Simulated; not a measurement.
# F6CrHg, PBE +U: a self-consistent calculation at fixed positions

Program: an electronic-structure code (development build), plane waves with its own PAW datasets. The cell is a slab in vacuum. It was generated, and needn't be a real material.

## Input

Lengths are in Å, energies in eV and positions fractional. Keys for the starting density, mixing and convergence are left out.

```yaml
crystal:
  lattice:
    - [5.136847, 0.0, 0.0]
    - [-0.163665, -5.547829, 0.0]
    - [0.0, 0.0, 19.83272469]
  atoms:
    - { symbol: F, position: [0.001884, 0.580886, 0.50512609] }
    - { symbol: F, position: [0.530407, 0.447583, 0.57072201] }
    - { symbol: F, position: [0.490558, 0.65736, 0.45181726] }
    - { symbol: F, position: [0.361406, 0.880678, 0.57141542] }
    - { symbol: F, position: [0.829595, 0.010134, 0.50941555] }
    - { symbol: F, position: [0.336249, 0.154752, 0.42858458] }
    - { symbol: Cr, position: [0.704764, 0.72994, 0.53649999] }
    - { symbol: Hg, position: [0.141248, 0.217659, 0.53080143] }
kpoints:
  mp_grid: { grid: [4, 3, 1], shift: [0.5, 0.0, 0.0] }
magnetization:
  spin_polarized: true
scf:
  occupations: { method: fermi_dirac, width: 0.0616 }
hamiltonian:
  pseudopotentials: { kind: paw }
  xc: pbe
  hubbard:
    projectors: all-electron-ortho-atomic
    sites: [{ species: Cr, l: d, u_eff: 5.56 }]
efield:
  axis: 3
  dipole_correction: true
basis:
  ecutwfc: 420
```

## Result

- Free energy: -22033.3485 eV per cell, -2754.1686 eV per atom (its zero depends on the PAW datasets)
- Energy extrapolated to zero smearing: -22033.3239 eV per cell
- Valence electrons: 76
- k-points at the start of the run: 6
- Spin: collinear
- Total spin moment of the cell: about 2.0 μB

Electrons near each atom are the smooth valence density's integral over a sphere (radii in Å: F 0.96, Cr 1.40, Hg 1.40). The spheres may overlap, only waves up to 11 Å⁻¹ are summed, and the values aren't ionic charges. The spin moments are the program's own, from other spheres that don't overlap.

| Atom | Electrons | Spin moment, μB |
|---|---|---|
| F 1 | 6.70 | -0.02 |
| F 2 | 6.68 | -0.02 |
| F 3 | 6.50 | -0.37 |
| F 4 | 6.64 | -0.04 |
| F 5 | 6.82 | 0.00 |
| F 6 | 6.42 | -0.54 |
| Cr 7 | 13.97 | 2.27 |
| Hg 8 | 18.44 | -0.03 |

Eigenvalues of the Hubbard occupation matrices (spin up; spin down):

- Cr 7 3d: 0.25 0.29 0.96 0.96 0.97; 0.06 0.07 0.09 0.13 0.21

Long-wave Fourier components of the smooth valence density, as its integral over the cell times exp(-iG·r), in electrons:

| h k l | d, Å | Re | Im |
|---|---|---|---|
| 0 0 1 | 19.833 | -72.2 | 8.36 |
| 0 0 2 | 9.916 | 61.5 | -15.5 |
| 0 0 3 | 6.611 | -46.2 | 20.6 |
| 0 1 0 | 5.548 | 1.35 | 0.35 |
| 0 1 1 | 5.343 | -2.49 | -1.05 |
| 0 1 -1 | 5.343 | 0.02 | 0.16 |
| 1 0 0 | 5.135 | -3.81 | -5.90 |
| 1 0 1 | 4.971 | 1.07 | 5.27 |
| 1 0 -1 | 4.971 | 3.41 | 4.59 |
| 0 0 4 | 4.958 | 29.3 | -23.3 |
| 0 1 2 | 4.842 | 2.89 | 1.56 |
| 0 1 -2 | 4.842 | -1.06 | -0.20 |
| 1 0 2 | 4.560 | 4.20 | -3.37 |
| 1 0 -2 | 4.560 | -0.10 | -1.24 |

This state isn't known to be the ground state.
